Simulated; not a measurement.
# Sb2Cd4S4, a composed functional: a self-consistent calculation at fixed positions

Program: an electronic-structure code (development build), plane waves with its own PAW datasets. The cell is a known structure type with other elements put in, then strained and with its atoms displaced. It was generated, and needn't be a real material.

## Input

Lengths are in Å, energies in eV and positions fractional. Keys for the starting density, mixing and convergence are left out.

```yaml
crystal:
  lattice:
    - [0.042219, 3.890221, -0.073975]
    - [6.127133, -1.875634, 0.307947]
    - [-0.226713, 0.183781, -9.680515]
  atoms:
    - { symbol: Sb, position: [0.246785, 0.53206, 0.315621] }
    - { symbol: Sb, position: [0.649065, 0.431636, 0.674218] }
    - { symbol: Cd, position: [0.016283, 0.01155, 0.99086] }
    - { symbol: Cd, position: [0.971388, 0.988523, 0.512403] }
    - { symbol: Cd, position: [0.306991, 0.736522, 0.94391] }
    - { symbol: Cd, position: [0.607529, 0.228801, 0.062445] }
    - { symbol: S, position: [0.315886, 0.696676, 0.562988] }
    - { symbol: S, position: [0.647116, 0.273918, 0.430799] }
    - { symbol: S, position: [0.883186, 0.816824, 0.283425] }
    - { symbol: S, position: [0.059992, 0.11904, 0.748954] }
kpoints:
  mp_grid: { grid: [5, 3, 2], shift: [0.5, 0.0, 0.5] }
magnetization:
  spin_polarized: false
scf:
  occupations: { method: fermi_dirac }
  lower_state_search: "off"
hamiltonian:
  pseudopotentials: { kind: paw }
  xc: { exchange: { b88: 0.77, slater: 0.23 }, correlation: lda }
basis:
  ecutwfc: 420
```

## Result

- Free energy: -49778.8849 eV per cell, -4977.8885 eV per atom (its zero depends on the PAW datasets)
- Energy extrapolated to zero smearing: -49778.8416 eV per cell
- Valence electrons: 134
- k-points at the start of the run: 15
- Spin: not polarised

Electrons near each atom are the smooth valence density's integral over a sphere (radii in Å: Sb 1.40, Cd 1.40, S 1.32). The spheres may overlap, only waves up to 11 Å⁻¹ are summed, and the values aren't ionic charges.

| Atom | Electrons |
|---|---|
| Sb 1 | 12.99 |
| Sb 2 | 12.95 |
| Cd 3 | 19.25 |
| Cd 4 | 18.92 |
| Cd 5 | 18.85 |
| Cd 6 | 18.93 |
| S 7 | 5.40 |
| S 8 | 5.41 |
| S 9 | 5.37 |
| S 10 | 5.39 |

Long-wave Fourier components of the smooth valence density, as its integral over the cell times exp(-iG·r), in electrons:

| h k l | d, Å | Re | Im |
|---|---|---|---|
| 0 0 1 | 9.656 | 12.3 | 1.41 |
| 0 1 0 | 6.139 | 15.7 | -1.75 |
| 0 1 -1 | 5.348 | 14.5 | -4.86 |
| 0 1 1 | 5.028 | 9.87 | 1.68 |
| 0 0 2 | 4.828 | 40.8 | -0.65 |
| 0 1 -2 | 3.927 | 60.5 | 3.29 |
| 1 0 0 | 3.732 | 9.48 | -4.92 |
| 1 -1 0 | 3.681 | 6.88 | -3.12 |
| 0 1 2 | 3.675 | 16.1 | -0.21 |
| 1 -1 1 | 3.507 | -11.7 | 0.74 |
| 1 0 1 | 3.501 | -12.4 | -8.17 |
| 1 0 -1 | 3.461 | -7.82 | -8.50 |
| 1 -1 -1 | 3.375 | -25.1 | -9.73 |
| 0 0 3 | 3.219 | 30.5 | 5.86 |

This state isn't known to be the ground state.
